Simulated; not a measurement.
# K4Zr2, PBE: a self-consistent calculation at fixed positions

Program: an electronic-structure code (development build), plane waves with its own PAW datasets. The cell is a crystal's, with a point defect. It was generated, and needn't be a real material.

## Input

Lengths are in Å, energies in eV and positions fractional. Keys for the starting density, mixing and convergence are left out.

```yaml
crystal:
  lattice:
    - [3.383282, 5.886757, 0.050506]
    - [3.335309, -5.859031, 0.061411]
    - [-0.118021, 0.006646, -6.550778]
  atoms:
    - { symbol: K, position: [0.672562, 0.335381, 0.761026] }
    - { symbol: K, position: [0.336154, 0.665504, 0.236776] }
    - { symbol: Zr, position: [0.326145, 0.643822, 0.739528] }
    - { symbol: K, position: [0.680207, 0.317157, 0.256804] }
    - { symbol: Zr, position: [0.979743, 0.001733, 0.997714] }
    - { symbol: K, position: [0.999984, 0.978021, 0.50714] }
kpoints:
  mp_grid: { grid: [3, 3, 3], shift: [0.5, 0.0, 0.5] }
magnetization:
  spin_polarized: false
scf:
  occupations: { method: fermi_dirac }
  lower_state_search: "off"
hamiltonian:
  pseudopotentials: { kind: paw }
  xc: pbe
basis:
  ecutwfc: 420
```

## Result

- Free energy: -14510.8112 eV per cell, -2418.4685 eV per atom (its zero depends on the PAW datasets)
- Energy extrapolated to zero smearing: -14510.5963 eV per cell
- Valence electrons: 60
- k-points at the start of the run: 14
- Spin: not polarised

Electrons near each atom are the smooth valence density's integral over a sphere (radii in Å: K 1.40, Zr 1.40). The spheres may overlap, only waves up to 11 Å⁻¹ are summed, and the values aren't ionic charges.

| Atom | Electrons |
|---|---|
| K 1 | 7.85 |
| K 2 | 7.89 |
| Zr 3 | 9.75 |
| K 4 | 7.84 |
| Zr 5 | 9.75 |
| K 6 | 7.89 |

Long-wave Fourier components of the smooth valence density, as its integral over the cell times exp(-iG·r), in electrons:

| h k l | d, Å | Re | Im |
|---|---|---|---|
| 0 0 1 | 6.548 | 2.69 | 3.01 |
| 1 -1 0 | 5.873 | 0.76 | 3.80 |
| 1 0 0 | 5.851 | 2.16 | -0.51 |
| 0 1 0 | 5.809 | 0.48 | 1.82 |
| 1 0 -1 | 4.427 | -0.34 | 1.48 |
| 0 1 -1 | 4.414 | 2.86 | 0.94 |
| 1 -1 1 | 4.377 | 0.45 | 2.86 |
| 1 -1 -1 | 4.367 | 2.58 | 0.83 |
| 1 0 1 | 4.301 | 3.14 | 0.92 |
| 0 1 1 | 4.280 | 0.44 | -2.97 |
| 2 -1 0 | 3.394 | 34.8 | -1.42 |
| 1 -2 0 | 3.370 | 34.4 | -3.90 |
| 1 1 0 | 3.358 | 34.8 | 2.51 |
| 0 0 2 | 3.274 | -10.6 | -0.68 |

This state isn't known to be the ground state.
